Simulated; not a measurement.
# CoMo2B2, r2SCAN0: a self-consistent calculation at fixed positions

Program: an electronic-structure code (development build), plane waves with its own PAW datasets. The cell is a known structure type with other elements put in, at an estimated volume. It was generated, and needn't be a real material.

## Input

Lengths are in Å, energies in eV and positions fractional. Keys for the starting density, mixing and convergence are left out.

```yaml
crystal:
  lattice:
    - [0.0, 0.0, 3.174716]
    - [3.534957, -2.28036, 1.587358]
    - [3.534957, 2.28036, -1.587358]
  atoms:
    - { symbol: Co, position: [0.0, 0.0, 0.0] }
    - { symbol: Mo, position: [0.5, 0.705, 0.705] }
    - { symbol: Mo, position: [0.5, 0.295, 0.295] }
    - { symbol: B, position: [0.8, 0.7, 0.3] }
    - { symbol: B, position: [0.2, 0.3, 0.7] }
kpoints:
  mp_grid: { grid: [5, 3, 3], shift: [0, 0, 0] }
magnetization:
  spin_polarized: false
scf:
  occupations: { method: fermi_dirac, width: 0.0502 }
hamiltonian:
  pseudopotentials: { kind: paw }
  xc: r2scan0
basis:
  ecutwfc: 500
```

## Result

The hybrid ran on the mesh above. Its free energy and density were then corrected to a 7×5×5 mesh, by adding the change that an r2SCAN run showed between the two meshes.

- Free energy: -15376.0571 eV per cell, -3075.2114 eV per atom (its zero depends on the PAW datasets)
- Valence electrons: 51
- k-points at the start of the run: 16
- Spin: not polarised

Electrons near each atom are the smooth valence density's integral over a sphere (radii in Å: Co 1.39, Mo 1.40, B 1.15). The spheres may overlap, only waves up to 11 Å⁻¹ are summed, and the values aren't ionic charges.

| Atom | Electrons |
|---|---|
| Co 1 | 17.70 |
| Mo 2 | 12.93 |
| Mo 3 | 12.93 |
| B 4 | 3.21 |
| B 5 | 3.21 |

Long-wave Fourier components of the smooth valence density, as its integral over the cell times exp(-iG·r), in electrons:

| h k l | d, Å | Re | Im |
|---|---|---|---|
| 0 0 1 | 3.833 | 7.63 | 0.00 |
| 0 1 0 | 3.833 | 7.63 | 0.00 |
| 0 1 1 | 3.535 | 1.99 | 0.00 |
| 1 0 -1 | 2.896 | 14.0 | 0.00 |
| 1 1 0 | 2.896 | 14.0 | 0.00 |
| 1 0 0 | 2.606 | -0.55 | 0.00 |
| 1 1 -1 | 2.606 | -0.55 | 0.00 |
| 0 1 -1 | 2.280 | 20.1 | 0.00 |
| 1 0 -2 | 2.097 | 18.1 | 0.00 |
| 1 1 1 | 2.097 | 18.1 | 0.00 |
| 1 2 0 | 2.097 | 18.1 | 0.00 |
| 1 -1 -1 | 2.097 | 18.1 | 0.00 |
| 0 1 2 | 2.094 | 16.6 | 0.00 |
| 0 2 1 | 2.094 | 16.6 | 0.00 |

This state isn't known to be the ground state.
